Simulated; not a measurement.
# Cl8Pd2Ag4, PBE: a self-consistent calculation at fixed positions

Program: an electronic-structure code (development build), plane waves with its own PAW datasets. The cell is strained, with displaced atoms. It was generated, and needn't be a real material.

## Input

Lengths are in Å, energies in eV and positions fractional. Keys for the starting density, mixing and convergence are left out.

```yaml
crystal:
  lattice:
    - [5.09213, 4.055398, 0.00428]
    - [5.08404, -4.045261, 0.04445]
    - [-0.039021, 0.040304, -8.13643]
  atoms:
    - { symbol: Cl, position: [0.756976, 0.748381, 0.993218] }
    - { symbol: Cl, position: [0.742303, 0.743129, 0.50678] }
    - { symbol: Cl, position: [0.206482, 0.232941, 0.988588] }
    - { symbol: Cl, position: [0.28371, 0.291496, 0.491032] }
    - { symbol: Pd, position: [0.017956, 0.949184, 0.99925] }
    - { symbol: Pd, position: [0.48879, 0.508834, 0.492271] }
    - { symbol: Ag, position: [0.967578, 0.543147, 0.756136] }
    - { symbol: Ag, position: [0.514148, 0.974414, 0.262537] }
    - { symbol: Ag, position: [0.022225, 0.492018, 0.232266] }
    - { symbol: Ag, position: [0.465793, 0.035167, 0.765448] }
    - { symbol: Cl, position: [0.789567, 0.186095, 0.789592] }
    - { symbol: Cl, position: [0.679821, 0.293248, 0.306634] }
    - { symbol: Cl, position: [0.186963, 0.795349, 0.195411] }
    - { symbol: Cl, position: [0.28604, 0.717905, 0.704769] }
kpoints:
  mp_grid: { grid: [3, 3, 3], shift: [0.0, 0.5, 0.0] }
magnetization:
  spin_polarized: false
scf:
  occupations: { method: fermi_dirac }
  lower_state_search: "off"
hamiltonian:
  pseudopotentials: { kind: paw }
  xc: pbe
basis:
  ecutwfc: 420
```

## Result

- Free energy: -52949.1240 eV per cell, -3782.0803 eV per atom (its zero depends on the PAW datasets)
- Energy extrapolated to zero smearing: -52949.1167 eV per cell
- Valence electrons: 168
- k-points at the start of the run: 14
- Spin: not polarised

Electrons near each atom are the smooth valence density's integral over a sphere (radii in Å: Cl 1.28, Pd 1.40, Ag 1.40). The spheres may overlap, only waves up to 11 Å⁻¹ are summed, and the values aren't ionic charges.

| Atom | Electrons |
|---|---|
| Cl 1 | 6.22 |
| Cl 2 | 6.18 |
| Cl 3 | 6.20 |
| Cl 4 | 6.32 |
| Pd 5 | 17.43 |
| Pd 6 | 17.47 |
| Ag 7 | 17.88 |
| Ag 8 | 17.85 |
| Ag 9 | 17.88 |
| Ag 10 | 17.90 |
| Cl 11 | 6.17 |
| Cl 12 | 6.28 |
| Cl 13 | 6.45 |
| Cl 14 | 6.22 |

Long-wave Fourier components of the smooth valence density, as its integral over the cell times exp(-iG·r), in electrons:

| h k l | d, Å | Re | Im |
|---|---|---|---|
| 0 0 1 | 8.136 | 2.68 | 0.35 |
| 1 0 0 | 6.344 | 0.08 | -3.70 |
| 0 1 0 | 6.331 | -0.78 | 9.16 |
| 1 1 0 | 5.088 | -33.7 | 7.26 |
| 0 1 -1 | 5.030 | 30.9 | 1.95 |
| 1 0 1 | 5.007 | 36.2 | -0.22 |
| 1 0 -1 | 4.998 | 38.6 | -3.30 |
| 0 1 1 | 4.964 | 31.5 | 6.24 |
| 1 1 -1 | 4.333 | -3.39 | 0.53 |
| 1 1 1 | 4.295 | -3.16 | -1.31 |
| 0 0 2 | 4.068 | -27.8 | 5.58 |
| 1 -1 0 | 4.050 | -26.1 | -11.2 |
| 1 -1 1 | 3.640 | 6.01 | -6.50 |
| 1 -1 -1 | 3.611 | -12.2 | -8.55 |

This state isn't known to be the ground state.
